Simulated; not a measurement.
# O4Ag3K4, a composed functional: a self-consistent calculation at fixed positions

Program: an electronic-structure code (development build), plane waves with its own PAW datasets. The cell is a crystal's, with a point defect. It was generated, and needn't be a real material.

## Input

Lengths are in Å, energies in eV and positions fractional. Keys for the starting density, mixing and convergence are left out.

```yaml
crystal:
  lattice:
    - [0.020777, 0.003994, 5.425365]
    - [4.944072, -4.902628, 2.727927]
    - [4.924364, 4.903696, -2.690182]
  atoms:
    - { symbol: O, position: [0.22899, 0.205831, 0.195517] }
    - { symbol: O, position: [0.561112, 0.195846, 0.796266] }
    - { symbol: O, position: [0.23287, 0.797221, 0.788678] }
    - { symbol: O, position: [0.963028, 0.787307, 0.20111] }
    - { symbol: Ag, position: [0.398785, 0.206626, 0.504908] }
    - { symbol: Ag, position: [0.399971, 0.501303, 0.790418] }
    - { symbol: Ag, position: [0.101471, 0.79086, 0.498513] }
    - { symbol: K, position: [0.733173, 0.191468, 0.178622] }
    - { symbol: K, position: [0.089316, 0.177067, 0.818169] }
    - { symbol: K, position: [0.728556, 0.83119, 0.814993] }
    - { symbol: K, position: [0.437962, 0.81866, 0.176375] }
kpoints:
  mp_grid: { grid: [4, 3, 3], shift: [0.5, 0.0, 0.0] }
magnetization:
  spin_polarized: false
scf:
  occupations: { method: fermi_dirac }
  lower_state_search: "off"
hamiltonian:
  pseudopotentials: { kind: paw }
  xc: { exchange: pbe, correlation: pbe }
basis:
  ecutwfc: 420
```

## Result

- Free energy: -31190.6873 eV per cell, -2835.5170 eV per atom (its zero depends on the PAW datasets)
- Energy extrapolated to zero smearing: -31190.5570 eV per cell
- Valence electrons: 117
- k-points at the start of the run: 18
- Spin: not polarised

Electrons near each atom are the smooth valence density's integral over a sphere (radii in Å: O 0.95, Ag 1.40, K 1.40). The spheres may overlap, only waves up to 11 Å⁻¹ are summed, and the values aren't ionic charges.

| Atom | Electrons |
|---|---|
| O 1 | 5.46 |
| O 2 | 5.59 |
| O 3 | 5.60 |
| O 4 | 5.47 |
| Ag 5 | 18.12 |
| Ag 6 | 18.15 |
| Ag 7 | 18.18 |
| K 8 | 7.87 |
| K 9 | 7.89 |
| K 10 | 7.89 |
| K 11 | 7.88 |

Long-wave Fourier components of the smooth valence density, as its integral over the cell times exp(-iG·r), in electrons:

| h k l | d, Å | Re | Im |
|---|---|---|---|
| 0 0 1 | 6.958 | -10.4 | 17.5 |
| 0 1 0 | 6.957 | 11.7 | -0.04 |
| 0 1 1 | 4.934 | -5.27 | -14.3 |
| 0 1 -1 | 4.905 | -6.02 | 13.1 |
| 1 1 0 | 4.770 | 12.1 | 28.9 |
| 1 0 0 | 4.751 | -13.4 | -28.7 |
| 1 1 -1 | 4.745 | 12.3 | -29.4 |
| 1 0 -1 | 4.739 | -13.2 | 29.8 |
| 0 0 2 | 3.479 | -15.4 | 4.55 |
| 0 2 0 | 3.478 | -40.9 | -0.49 |
| 1 1 1 | 3.434 | -5.98 | -6.14 |
| 1 2 0 | 3.431 | -12.9 | 16.0 |
| 1 0 1 | 3.422 | 4.98 | 3.49 |
| 1 2 -1 | 3.417 | -8.69 | -15.4 |

This state isn't known to be the ground state.
